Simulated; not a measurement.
# Fe4Si4Rb2, r2SCAN: a self-consistent calculation at fixed positions

Program: an electronic-structure code (development build), plane waves with its own PAW datasets. The cell is a known structure type with other elements put in, at an estimated volume. It was generated, and needn't be a real material.

## Input

Lengths are in Å, energies in eV and positions fractional. Keys for the starting density, mixing and convergence are left out.

```yaml
crystal:
  lattice:
    - [3.35211708, 2.75904958, 0.0]
    - [3.35211708, -2.75904958, 0.0]
    - [0.0, 0.0, -11.68599476]
  atoms:
    - { symbol: Fe, position: [0.2038, 0.2038, 0.0] }
    - { symbol: Fe, position: [0.7962, 0.7962, 0.5] }
    - { symbol: Fe, position: [0.7962, 0.7962, 0.0] }
    - { symbol: Fe, position: [0.2038, 0.2038, 0.5] }
    - { symbol: Si, position: [0.3117, 0.6883, 0.432] }
    - { symbol: Si, position: [0.6883, 0.3117, 0.932] }
    - { symbol: Si, position: [0.6883, 0.3117, 0.568] }
    - { symbol: Si, position: [0.3117, 0.6883, 0.068] }
    - { symbol: Rb, position: [0.2027, 0.7973, 0.75] }
    - { symbol: Rb, position: [0.7973, 0.2027, 0.25] }
kpoints:
  mp_grid: { grid: [4, 4, 2], shift: [0.0, 0.0, 0.5] }
magnetization:
  spin_polarized: false
scf:
  occupations: { method: fermi_dirac, width: 0.015 }
  lower_state_search: "off"
hamiltonian:
  pseudopotentials: { kind: paw }
  xc: r2scan
basis:
  ecutwfc: 500
```

## Result

- Free energy: -27050.7717 eV per cell, -2705.0772 eV per atom (its zero depends on the PAW datasets)
- Energy extrapolated to zero smearing: -27050.7627 eV per cell
- Valence electrons: 98
- k-points at the start of the run: 7
- Spin: not polarised

Electrons near each atom are the smooth valence density's integral over a sphere (radii in Å: Fe 1.40, Si 1.40, Rb 1.40). The spheres may overlap, only waves up to 11 Å⁻¹ are summed, and the values aren't ionic charges.

| Atom | Electrons |
|---|---|
| Fe 1 | 15.84 |
| Fe 2 | 15.84 |
| Fe 3 | 15.84 |
| Fe 4 | 15.84 |
| Si 5 | 3.51 |
| Si 6 | 3.51 |
| Si 7 | 3.51 |
| Si 8 | 3.51 |
| Rb 9 | 7.49 |
| Rb 10 | 7.49 |

Long-wave Fourier components of the smooth valence density, as its integral over the cell times exp(-iG·r), in electrons:

| h k l | d, Å | Re | Im |
|---|---|---|---|
| 0 0 2 | 5.843 | 51.7 | 0.00 |
| 0 1 0 | 4.261 | 15.6 | 0.00 |
| 1 0 0 | 4.261 | 15.6 | 0.00 |
| 0 1 1 | 4.003 | -7.78 | 0.00 |
| 0 1 -1 | 4.003 | 7.78 | 0.00 |
| 1 0 1 | 4.003 | 7.78 | 0.00 |
| 1 0 -1 | 4.003 | -7.78 | 0.00 |
| 0 1 2 | 3.442 | 9.75 | 0.00 |
| 0 1 -2 | 3.442 | 9.75 | 0.00 |
| 1 0 2 | 3.442 | 9.75 | 0.00 |
| 1 0 -2 | 3.442 | 9.75 | 0.00 |
| 1 1 0 | 3.352 | -25.7 | 0.00 |
| 0 0 4 | 2.921 | 52.6 | 0.00 |
| 1 1 2 | 2.908 | -43.0 | 0.00 |

This state isn't known to be the ground state.
